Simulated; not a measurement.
# BiKCa6Li6, r2SCAN: a self-consistent calculation at fixed positions

Program: an electronic-structure code (development build), plane waves with its own PAW datasets. The cell is a known structure type with other elements put in, at an estimated volume. It was generated, and needn't be a real material.

## Input

Lengths are in Å, energies in eV and positions fractional. Keys for the starting density, mixing and convergence are left out.

```yaml
crystal:
  lattice:
    - [4.978631, 2.874414, 2.876591]
    - [-4.978631, 2.874414, 2.876591]
    - [0.0, -5.748828, 2.876591]
  atoms:
    - { symbol: Bi, position: [0.0, 0.0, 0.0] }
    - { symbol: K, position: [0.5, 0.5, 0.5] }
    - { symbol: Ca, position: [0.2781, 0.9103, 0.2781] }
    - { symbol: Ca, position: [0.2781, 0.2781, 0.9103] }
    - { symbol: Ca, position: [0.9103, 0.2781, 0.2781] }
    - { symbol: Ca, position: [0.7219, 0.0897, 0.7219] }
    - { symbol: Ca, position: [0.0897, 0.7219, 0.7219] }
    - { symbol: Ca, position: [0.7219, 0.7219, 0.0897] }
    - { symbol: Li, position: [0.6549, 0.3451, 0.0] }
    - { symbol: Li, position: [0.0, 0.6549, 0.3451] }
    - { symbol: Li, position: [0.3451, 0.0, 0.6549] }
    - { symbol: Li, position: [0.3451, 0.6549, 0.0] }
    - { symbol: Li, position: [0.0, 0.3451, 0.6549] }
    - { symbol: Li, position: [0.6549, 0.0, 0.3451] }
kpoints:
  mp_grid: { grid: [3, 3, 3], shift: [0.5, 0.5, 0.5] }
magnetization:
  spin_polarized: false
scf:
  occupations: { method: gaussian, width: 0.0773 }
  lower_state_search: "off"
hamiltonian:
  pseudopotentials: { kind: paw }
  xc: r2scan
basis:
  ecutwfc: 500
```

## Result

- Free energy: -26087.9514 eV per cell, -1863.4251 eV per atom (its zero depends on the PAW datasets)
- Energy extrapolated to zero smearing: -26087.9339 eV per cell
- Valence electrons: 102
- k-points at the start of the run: 6
- Spin: not polarised

Electrons near each atom are the smooth valence density's integral over a sphere (radii in Å: Bi 1.40, K 1.40, Ca 1.40, Li 1.40). The spheres may overlap, only waves up to 11 Å⁻¹ are summed, and the values aren't ionic charges.

| Atom | Electrons |
|---|---|
| Bi 1 | 13.86 |
| K 2 | 7.97 |
| Ca 3 | 8.94 |
| Ca 4 | 8.94 |
| Ca 5 | 8.94 |
| Ca 6 | 8.94 |
| Ca 7 | 8.94 |
| Ca 8 | 8.94 |
| Li 9 | 3.22 |
| Li 10 | 3.22 |
| Li 11 | 3.22 |
| Li 12 | 3.22 |
| Li 13 | 3.22 |
| Li 14 | 3.22 |

Long-wave Fourier components of the smooth valence density, as its integral over the cell times exp(-iG·r), in electrons:

| h k l | d, Å | Re | Im |
|---|---|---|---|
| 0 0 1 | 6.100 | 12.7 | 0.00 |
| 0 1 0 | 6.100 | 12.7 | 0.00 |
| 1 0 0 | 6.100 | 12.7 | 0.00 |
| 0 1 -1 | 4.979 | 6.07 | 0.00 |
| 1 0 -1 | 4.979 | 6.07 | 0.00 |
| 1 -1 0 | 4.979 | 6.07 | 0.00 |
| 0 1 1 | 3.859 | 13.4 | 0.00 |
| 1 0 1 | 3.859 | 13.4 | 0.00 |
| 1 1 0 | 3.859 | 13.4 | 0.00 |
| 1 1 -1 | 3.857 | 19.7 | 0.00 |
| 1 -1 1 | 3.857 | 19.7 | 0.00 |
| 1 -1 -1 | 3.857 | 19.7 | 0.00 |
| 0 0 2 | 3.050 | -1.79 | 0.00 |
| 0 2 0 | 3.050 | -1.79 | 0.00 |

This state isn't known to be the ground state.
